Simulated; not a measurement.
# Ba2CaTeO6, PBE: a self-consistent calculation at fixed positions

Program: an electronic-structure code (development build), plane waves with its own PAW datasets. The cell is strained, with displaced atoms. It was generated, and needn't be a real material.

## Input

Lengths are in Å, energies in eV and positions fractional. Keys for the starting density, mixing and convergence are left out.

```yaml
crystal:
  lattice:
    - [0.09749, 3.980204, 4.247953]
    - [4.349086, -0.068311, 4.413754]
    - [4.342671, 4.139591, -0.061896]
  atoms:
    - { symbol: Ba, position: [0.285816, 0.211798, 0.230484] }
    - { symbol: Ba, position: [0.745209, 0.75439, 0.732255] }
    - { symbol: Ca, position: [0.00698, 0.023545, 0.988006] }
    - { symbol: Te, position: [0.51321, 0.495217, 0.485732] }
    - { symbol: O, position: [0.780363, 0.250402, 0.259965] }
    - { symbol: O, position: [0.239723, 0.736951, 0.324741] }
    - { symbol: O, position: [0.270466, 0.718265, 0.75159] }
    - { symbol: O, position: [0.716904, 0.233015, 0.742398] }
    - { symbol: O, position: [0.258604, 0.264934, 0.725903] }
    - { symbol: O, position: [0.745173, 0.730091, 0.256232] }
kpoints:
  mp_grid: { grid: [4, 4, 4], shift: [0.5, 0.5, 0.5] }
magnetization:
  spin_polarized: false
scf:
  occupations: { method: fermi_dirac }
  lower_state_search: "off"
hamiltonian:
  pseudopotentials: { kind: paw }
  xc: pbe
basis:
  ecutwfc: 420
```

## Result

- Free energy: -24107.8514 eV per cell, -2410.7851 eV per atom (its zero depends on the PAW datasets)
- Energy extrapolated to zero smearing: -24107.8514 eV per cell
- Valence electrons: 82
- k-points at the start of the run: 32
- Spin: not polarised

Electrons near each atom are the smooth valence density's integral over a sphere (radii in Å: Ba 1.40, Ca 1.40, Te 1.40, O 0.95). The spheres may overlap, only waves up to 11 Å⁻¹ are summed, and the values aren't ionic charges.

| Atom | Electrons |
|---|---|
| Ba 1 | 7.37 |
| Ba 2 | 7.36 |
| Ca 3 | 8.83 |
| Te 4 | 15.00 |
| O 5 | 5.68 |
| O 6 | 5.80 |
| O 7 | 5.63 |
| O 8 | 5.73 |
| O 9 | 5.66 |
| O 10 | 5.64 |

Long-wave Fourier components of the smooth valence density, as its integral over the cell times exp(-iG·r), in electrons:

| h k l | d, Å | Re | Im |
|---|---|---|---|
| 0 1 0 | 4.992 | -5.29 | -1.43 |
| 0 0 1 | 4.989 | -8.74 | 0.14 |
| 1 1 1 | 4.886 | -10.9 | -1.22 |
| 1 0 0 | 4.740 | -7.01 | 0.60 |
| 1 1 0 | 4.356 | 17.7 | -0.35 |
| 0 1 1 | 4.295 | 18.0 | -2.71 |
| 1 0 1 | 4.089 | 18.6 | -0.76 |
| 1 2 1 | 3.097 | 12.4 | 1.03 |
| 0 1 -1 | 3.065 | 13.5 | -3.03 |
| 1 0 -1 | 3.021 | 11.8 | 1.06 |
| 1 1 2 | 2.996 | 14.1 | 6.25 |
| 1 -1 0 | 2.929 | 11.9 | -0.04 |
| 2 1 1 | 2.904 | 12.3 | -5.06 |
| 1 2 0 | 2.662 | -3.16 | -1.37 |

This state isn't known to be the ground state.
